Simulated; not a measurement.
# Al2OsLi, PBE: a self-consistent calculation at fixed positions

Program: an electronic-structure code (development build), plane waves with its own PAW datasets. The cell is a known structure type with other elements put in, then strained and with its atoms displaced. It was generated, and needn't be a real material.

## Input

Lengths are in Å, energies in eV and positions fractional. Keys for the starting density, mixing and convergence are left out.

```yaml
crystal:
  lattice:
    - [0.031356, 2.995955, 2.899406]
    - [2.986477, -0.030421, 2.961183]
    - [3.031319, 3.102574, -0.075263]
  atoms:
    - { symbol: Al, position: [0.217597, 0.34791, 0.258111] }
    - { symbol: Al, position: [0.810327, 0.662198, 0.864305] }
    - { symbol: Os, position: [0.057678, 0.004655, 0.912098] }
    - { symbol: Li, position: [0.500841, 0.425541, 0.549669] }
kpoints:
  mp_grid: { grid: [5, 5, 5], shift: [0.0, 0.0, 0.0] }
magnetization:
  spin_polarized: false
scf:
  occupations: { method: fermi_dirac }
  lower_state_search: "off"
hamiltonian:
  pseudopotentials: { kind: paw }
  xc: pbe
basis:
  ecutwfc: 420
```

## Result

- Free energy: -12663.5485 eV per cell, -3165.8871 eV per atom (its zero depends on the PAW datasets)
- Energy extrapolated to zero smearing: -12663.5183 eV per cell
- Valence electrons: 25
- k-points at the start of the run: 63
- Spin: not polarised

Electrons near each atom are the smooth valence density's integral over a sphere (radii in Å: Al 1.40, Os 1.40, Li 1.40). The spheres may overlap, only waves up to 11 Å⁻¹ are summed, and the values aren't ionic charges.

| Atom | Electrons |
|---|---|
| Al 1 | 2.68 |
| Al 2 | 2.83 |
| Os 3 | 15.27 |
| Li 4 | 3.43 |

Long-wave Fourier components of the smooth valence density, as its integral over the cell times exp(-iG·r), in electrons:

| h k l | d, Å | Re | Im |
|---|---|---|---|
| 0 0 1 | 3.559 | 7.66 | 6.11 |
| 0 1 0 | 3.490 | 7.73 | -1.22 |
| 1 1 1 | 3.443 | 8.19 | 1.45 |
| 1 0 0 | 3.397 | 8.08 | -3.70 |
| 1 0 1 | 3.061 | 10.2 | 1.66 |
| 0 1 1 | 2.993 | 8.83 | 5.36 |
| 1 1 0 | 2.966 | 9.08 | -2.47 |
| 0 1 -1 | 2.180 | 5.81 | -2.07 |
| 1 1 2 | 2.167 | 5.83 | 3.58 |
| 1 -1 0 | 2.114 | 6.47 | -2.47 |
| 1 0 -1 | 2.110 | 4.77 | -3.96 |
| 1 2 1 | 2.103 | 6.44 | 1.65 |
| 2 1 1 | 2.083 | 6.64 | -0.76 |
| 1 0 2 | 1.874 | 2.26 | 3.65 |

This state isn't known to be the ground state.
